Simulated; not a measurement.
# SbH2, r2SCAN: a self-consistent calculation at fixed positions

Program: an electronic-structure code (development build), plane waves with its own PAW datasets. The cell is a known structure type with other elements put in, then strained and with its atoms displaced. It was generated, and needn't be a real material.

## Input

Lengths are in Å, energies in eV and positions fractional. Keys for the starting density, mixing and convergence are left out.

```yaml
crystal:
  lattice:
    - [0.021226, 2.832653, 2.712832]
    - [2.720157, 0.047981, 2.686077]
    - [2.742089, 2.82783, 0.026049]
  atoms:
    - { symbol: Sb, position: [0.956207, 0.000218, 0.046288] }
    - { symbol: H, position: [0.180675, 0.305091, 0.214296] }
    - { symbol: H, position: [0.702677, 0.712717, 0.758557] }
kpoints:
  mp_grid: { grid: [6, 6, 6], shift: [0.0, 0.0, 0.0] }
magnetization:
  spin_polarized: false
scf:
  occupations: { method: fermi_dirac }
  lower_state_search: "off"
hamiltonian:
  pseudopotentials: { kind: paw }
  xc: r2scan
basis:
  ecutwfc: 500
```

## Result

- Free energy: -6528.6576 eV per cell, -2176.2192 eV per atom (its zero depends on the PAW datasets)
- Energy extrapolated to zero smearing: -6528.6439 eV per cell
- Valence electrons: 17
- k-points at the start of the run: 112
- Spin: not polarised

Electrons near each atom are the smooth valence density's integral over a sphere (radii in Å: Sb 1.40, H 0.66). The spheres may overlap, only waves up to 11 Å⁻¹ are summed, and the values aren't ionic charges.

| Atom | Electrons |
|---|---|
| Sb 1 | 12.86 |
| H 2 | 0.57 |
| H 3 | 0.57 |

Long-wave Fourier components of the smooth valence density, as its integral over the cell times exp(-iG·r), in electrons:

| h k l | d, Å | Re | Im |
|---|---|---|---|
| 1 1 1 | 3.196 | 9.36 | -0.10 |
| 1 0 0 | 3.164 | 8.93 | 2.53 |
| 0 0 1 | 3.156 | 8.98 | -2.60 |
| 0 1 0 | 3.123 | 8.70 | 0.01 |
| 1 0 1 | 2.806 | 7.18 | -0.69 |
| 0 1 1 | 2.720 | 6.51 | -2.38 |
| 1 1 0 | 2.686 | 6.56 | 1.80 |
| 1 1 2 | 1.968 | 6.20 | -1.32 |
| 2 1 1 | 1.959 | 6.10 | 2.05 |
| 1 -1 0 | 1.938 | 6.08 | 1.85 |
| 0 1 -1 | 1.922 | 6.05 | 1.46 |
| 1 0 -1 | 1.912 | 5.45 | 3.18 |
| 1 2 1 | 1.911 | 6.22 | 0.15 |
| 2 1 2 | 1.697 | 4.79 | -0.07 |

This state isn't known to be the ground state.
